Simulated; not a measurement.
# Pb2Ga2S4, a composed functional: a self-consistent calculation at fixed positions

Program: an electronic-structure code (development build), plane waves with its own PAW datasets. The cell is a known structure type with other elements put in, at an estimated volume. It was generated, and needn't be a real material.

## Input

Lengths are in Å, energies in eV and positions fractional. Keys for the starting density, mixing and convergence are left out.

```yaml
crystal:
  lattice:
    - [0.0, 6.052977, 0.0]
    - [6.052977, 0.0, 0.0]
    - [3.026489, 3.026489, -5.496783]
  atoms:
    - { symbol: Pb, position: [0.0, 0.0, 0.0] }
    - { symbol: Pb, position: [0.75, 0.25, 0.5] }
    - { symbol: Ga, position: [0.5, 0.5, 0.0] }
    - { symbol: Ga, position: [0.25, 0.75, 0.5] }
    - { symbol: S, position: [0.375, 0.4133, 0.75] }
    - { symbol: S, position: [0.5867, 0.125, 0.25] }
    - { symbol: S, position: [0.875, 0.8367, 0.75] }
    - { symbol: S, position: [0.1633, 0.625, 0.25] }
kpoints:
  mp_grid: { grid: [2, 2, 2], shift: [0, 0, 0] }
magnetization:
  spin_polarized: false
scf:
  occupations: { method: methfessel_paxton, width: 0.0829 }
hamiltonian:
  pseudopotentials: { kind: paw }
  xc:
    exchange: hjs_pbesol
    correlation: pbesol
    exx: { coeff: 0.189, omega: 0.188 }
basis:
  ecutwfc: 420
```

## Result

The hybrid ran on the mesh above. Its free energy and density were then corrected to a 4×4×4 mesh, by adding the change that a PBEsol run showed between the two meshes.

- Free energy: -34636.1456 eV per cell, -4329.5182 eV per atom (its zero depends on the PAW datasets)
- Valence electrons: 78
- k-points at the start of the run: 4
- Spin: not polarised

Electrons near each atom are the smooth valence density's integral over a sphere (radii in Å: Pb 1.40, Ga 1.40, S 1.32). The spheres may overlap, only waves up to 11 Å⁻¹ are summed, and the values aren't ionic charges.

| Atom | Electrons |
|---|---|
| Pb 1 | 12.03 |
| Pb 2 | 12.03 |
| Ga 3 | 11.99 |
| Ga 4 | 11.99 |
| S 5 | 5.37 |
| S 6 | 5.37 |
| S 7 | 5.37 |
| S 8 | 5.37 |

Long-wave Fourier components of the smooth valence density, as its integral over the cell times exp(-iG·r), in electrons:

| h k l | d, Å | Re | Im |
|---|---|---|---|
| 0 1 1 | 5.302 | -1.74 | -1.74 |
| 1 0 1 | 5.302 | -1.74 | 1.74 |
| 0 1 0 | 5.302 | -1.74 | 1.74 |
| 1 0 0 | 5.302 | -1.74 | -1.74 |
| 1 1 2 | 3.377 | 35.7 | -12.3 |
| 1 -1 1 | 3.377 | 35.7 | 12.3 |
| 1 -1 -1 | 3.377 | 35.7 | -12.3 |
| 1 1 0 | 3.377 | 35.7 | 12.3 |
| 0 1 2 | 3.135 | -0.42 | 0.42 |
| 0 1 -1 | 3.135 | -0.42 | -0.42 |
| 1 0 2 | 3.135 | -0.42 | -0.42 |
| 1 0 -1 | 3.135 | -0.42 | 0.42 |
| 0 2 1 | 3.026 | 23.3 | 0.00 |
| 2 0 1 | 3.026 | 23.3 | 0.00 |

This state isn't known to be the ground state.
